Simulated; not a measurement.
# RuO3Pb, r2SCAN +U with spin-orbit coupling: a self-consistent calculation at fixed positions

Program: an electronic-structure code (development build), plane waves with its own PAW datasets. The cell is a known structure type with other elements put in, at an estimated volume. It was generated, and needn't be a real material.

## Input

Lengths are in Å, energies in eV and positions fractional. Keys for the starting density, mixing and convergence are left out.

```yaml
crystal:
  lattice:
    - [3.95011903, 0.0, 0.0]
    - [0.0, 3.95011903, 0.0]
    - [0.0, 0.0, 3.95011903]
  atoms:
    - { symbol: Ru, position: [0.0, 0.0, 0.0] }
    - { symbol: O, position: [0.5, 0.0, 0.0] }
    - { symbol: O, position: [0.0, 0.5, 0.0] }
    - { symbol: O, position: [0.0, 0.0, 0.5] }
    - { symbol: Pb, position: [0.5, 0.5, 0.5] }
kpoints:
  mp_grid: { grid: [5, 5, 5], shift: [0.5, 0.5, 0.5] }
magnetization:
  noncollinear: true
  spin_orbit: true
scf:
  occupations: { method: fermi_dirac, width: 0.0187 }
hamiltonian:
  pseudopotentials: { kind: paw_fr }
  xc: r2scan
  hubbard:
    projectors: all-electron-ortho-atomic
    sites: [{ species: Ru, l: d, u: 3.24, j: 0.85 }]
basis:
  ecutwfc: 500
```

## Result

- Free energy: -19472.3030 eV per cell, -3894.4606 eV per atom (its zero depends on the PAW datasets)
- Energy extrapolated to zero smearing: -19472.2996 eV per cell
- Valence electrons: 48
- k-points at the start of the run: 10
- Spin: spinor wavefunctions, with every site's spin moment under 0.01 μB

Electrons near each atom are the smooth valence density's integral over a sphere (radii in Å: Ru 1.40, O 0.95, Pb 1.40). The spheres may overlap, only waves up to 11 Å⁻¹ are summed, and the values aren't ionic charges.

| Atom | Electrons |
|---|---|
| Ru 1 | 15.80 |
| O 2 | 5.72 |
| O 3 | 5.72 |
| O 4 | 5.72 |
| Pb 5 | 11.75 |

Eigenvalues of the Hubbard occupation matrices (spin and orbital together):

- Ru 1 4d: 0.37 0.37 0.37 0.37 0.72 0.72 0.86 0.86 0.86 0.86

Long-wave Fourier components of the smooth valence density, as the integral over the cell of the density times exp(-iG·r), in electrons:

| h k l | d, Å | Re | Im |
|---|---|---|---|
| 0 0 1 | 3.950 | 7.32 | 0.00 |
| 0 1 0 | 3.950 | 7.32 | 0.00 |
| 1 0 0 | 3.950 | 7.32 | 0.00 |
| 0 1 1 | 2.793 | 11.5 | 0.00 |
| 0 1 -1 | 2.793 | 11.5 | 0.00 |
| 1 0 1 | 2.793 | 11.5 | 0.00 |
| 1 0 -1 | 2.793 | 11.5 | 0.00 |
| 1 1 0 | 2.793 | 11.5 | 0.00 |
| 1 -1 0 | 2.793 | 11.5 | 0.00 |
| 1 1 1 | 2.281 | -8.94 | 0.00 |
| 1 1 -1 | 2.281 | -8.94 | 0.00 |
| 1 -1 1 | 2.281 | -8.94 | 0.00 |
| 1 -1 -1 | 2.281 | -8.94 | 0.00 |
| 0 0 2 | 1.975 | 18.7 | 0.00 |

A later search on this cell and these settings reached a lower state, so the state above isn't the ground state.
